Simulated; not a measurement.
# Zr2Pd6Si6, a composed functional: a self-consistent calculation at fixed positions

Program: an electronic-structure code (development build), plane waves with its own PAW datasets. The cell is strained, with displaced atoms. It was generated, and needn't be a real material.

## Input

Lengths are in Å, energies in eV and positions fractional. Keys for the starting density, mixing and convergence are left out.

```yaml
crystal:
  lattice:
    - [3.858489, -0.029932, 0.028152]
    - [1.990286, -7.668132, -0.056612]
    - [-0.051974, -0.063992, -6.921743]
  atoms:
    - { symbol: Zr, position: [0.990554, 0.971389, 0.743478] }
    - { symbol: Zr, position: [0.004181, 0.018796, 0.249519] }
    - { symbol: Pd, position: [0.18377, 0.649476, 0.456262] }
    - { symbol: Pd, position: [0.830875, 0.356472, 0.944313] }
    - { symbol: Pd, position: [0.840891, 0.319869, 0.552401] }
    - { symbol: Pd, position: [0.17244, 0.650531, 0.05596] }
    - { symbol: Pd, position: [0.652417, 0.686636, 0.736351] }
    - { symbol: Pd, position: [0.367587, 0.317105, 0.23633] }
    - { symbol: Si, position: [0.410838, 0.148586, 0.972795] }
    - { symbol: Si, position: [0.566603, 0.86629, 0.467705] }
    - { symbol: Si, position: [0.613298, 0.846443, 0.041474] }
    - { symbol: Si, position: [0.423966, 0.153054, 0.532531] }
    - { symbol: Si, position: [0.260589, 0.475455, 0.739934] }
    - { symbol: Si, position: [0.736929, 0.53295, 0.230221] }
kpoints:
  mp_grid: { grid: [5, 3, 3], shift: [0.5, 0.5, 0.0] }
magnetization:
  spin_polarized: false
scf:
  occupations: { method: fermi_dirac }
  lower_state_search: "off"
hamiltonian:
  pseudopotentials: { kind: paw }
  xc: { exchange: rpw86, correlation: pbe }
basis:
  ecutwfc: 420
```

## Result

- Free energy: -54445.8423 eV per cell, -3888.9887 eV per atom (its zero depends on the PAW datasets)
- Energy extrapolated to zero smearing: -54445.7754 eV per cell
- Valence electrons: 156
- k-points at the start of the run: 23
- Spin: not polarised

Electrons near each atom are the smooth valence density's integral over a sphere (radii in Å: Zr 1.40, Pd 1.40, Si 1.40). The spheres may overlap, only waves up to 11 Å⁻¹ are summed, and the values aren't ionic charges.

| Atom | Electrons |
|---|---|
| Zr 1 | 10.13 |
| Zr 2 | 10.17 |
| Pd 3 | 17.57 |
| Pd 4 | 17.62 |
| Pd 5 | 17.64 |
| Pd 6 | 17.68 |
| Pd 7 | 17.70 |
| Pd 8 | 17.72 |
| Si 9 | 3.86 |
| Si 10 | 3.98 |
| Si 11 | 3.85 |
| Si 12 | 4.08 |
| Si 13 | 3.69 |
| Si 14 | 3.70 |

Long-wave Fourier components of the smooth valence density, as its integral over the cell times exp(-iG·r), in electrons:

| h k l | d, Å | Re | Im |
|---|---|---|---|
| 0 1 0 | 7.652 | -28.0 | -0.41 |
| 0 0 1 | 6.920 | -0.75 | 0.56 |
| 0 1 1 | 5.181 | -15.1 | -0.41 |
| 0 1 -1 | 5.085 | 8.63 | -0.81 |
| 0 2 0 | 3.826 | -23.0 | -0.97 |
| 1 1 0 | 3.755 | 20.0 | 1.86 |
| 1 0 0 | 3.727 | 17.2 | 0.32 |
| 0 0 2 | 3.460 | 4.41 | -7.08 |
| 0 2 1 | 3.375 | 4.39 | 2.14 |
| 0 2 -1 | 3.322 | 4.45 | 5.78 |
| 1 1 -1 | 3.314 | -33.4 | 2.34 |
| 1 0 -1 | 3.308 | 30.7 | -2.42 |
| 1 1 1 | 3.287 | 27.6 | -0.47 |
| 1 0 1 | 3.255 | -30.6 | 1.91 |

This state isn't known to be the ground state.
